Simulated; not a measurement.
# Pr4S4Mg2, a composed functional: a self-consistent calculation at fixed positions

Program: an electronic-structure code (development build), plane waves with its own PAW datasets. The cell is a known structure type with other elements put in, then strained and with its atoms displaced. It was generated, and needn't be a real material.

## Input

Lengths are in Å, energies in eV and positions fractional. Keys for the starting density, mixing and convergence are left out.

```yaml
crystal:
  lattice:
    - [7.601446, 0.008249, -0.042215]
    - [0.008249, 7.570307, 0.021194]
    - [-0.024864, 0.012483, 4.492128]
  atoms:
    - { symbol: Pr, position: [0.174692, 0.689764, 0.540809] }
    - { symbol: Pr, position: [0.318139, 0.178873, 0.52291] }
    - { symbol: Pr, position: [0.812313, 0.328605, 0.517779] }
    - { symbol: Pr, position: [0.684292, 0.813289, 0.539019] }
    - { symbol: S, position: [0.372658, 0.877897, 0.032916] }
    - { symbol: S, position: [0.14464, 0.350271, 0.017728] }
    - { symbol: S, position: [0.62385, 0.125925, 0.987368] }
    - { symbol: S, position: [0.860193, 0.629622, 0.002659] }
    - { symbol: Mg, position: [0.995857, 0.01105, 0.963084] }
    - { symbol: Mg, position: [0.468167, 0.492831, 0.009941] }
kpoints:
  mp_grid: { grid: [3, 3, 4], shift: [0.5, 0.0, 0.0] }
magnetization:
  spin_polarized: false
scf:
  occupations: { method: fermi_dirac, width: 0.1369 }
  lower_state_search: "off"
hamiltonian:
  pseudopotentials: { kind: paw }
  xc: { exchange: rpw86, correlation: pbe }
basis:
  ecutwfc: 420
```

## Result

- Free energy: -35515.4733 eV per cell, -3551.5473 eV per atom (its zero depends on the PAW datasets)
- Energy extrapolated to zero smearing: -35513.9182 eV per cell
- Valence electrons: 96
- k-points at the start of the run: 19
- Spin: not polarised

Electrons near each atom are the smooth valence density's integral over a sphere (radii in Å: Pr 1.40, S 1.32, Mg 1.40). The spheres may overlap, only waves up to 11 Å⁻¹ are summed, and the values aren't ionic charges.

| Atom | Electrons |
|---|---|
| Pr 1 | 10.37 |
| Pr 2 | 10.40 |
| Pr 3 | 10.37 |
| Pr 4 | 10.38 |
| S 5 | 5.29 |
| S 6 | 5.33 |
| S 7 | 5.30 |
| S 8 | 5.30 |
| Mg 9 | 8.84 |
| Mg 10 | 8.84 |

Long-wave Fourier components of the smooth valence density, as its integral over the cell times exp(-iG·r), in electrons:

| h k l | d, Å | Re | Im |
|---|---|---|---|
| 1 0 0 | 7.601 | -0.42 | -1.33 |
| 0 1 0 | 7.570 | 0.50 | -0.81 |
| 1 1 0 | 5.370 | 1.02 | 0.74 |
| 1 -1 0 | 5.358 | 3.50 | -0.54 |
| 0 0 1 | 4.492 | -0.55 | 6.83 |
| 1 0 -1 | 3.886 | 0.26 | -4.09 |
| 0 1 1 | 3.873 | -0.73 | 0.86 |
| 0 1 -1 | 3.854 | 1.66 | -3.77 |
| 1 0 1 | 3.848 | -1.69 | 0.59 |
| 2 0 0 | 3.800 | -6.05 | 2.90 |
| 0 2 0 | 3.785 | -4.89 | 0.05 |
| 1 -1 -1 | 3.462 | 13.6 | 2.35 |
| 1 1 -1 | 3.452 | 13.9 | 1.00 |
| 1 1 1 | 3.439 | 11.0 | 2.48 |

This state isn't known to be the ground state.
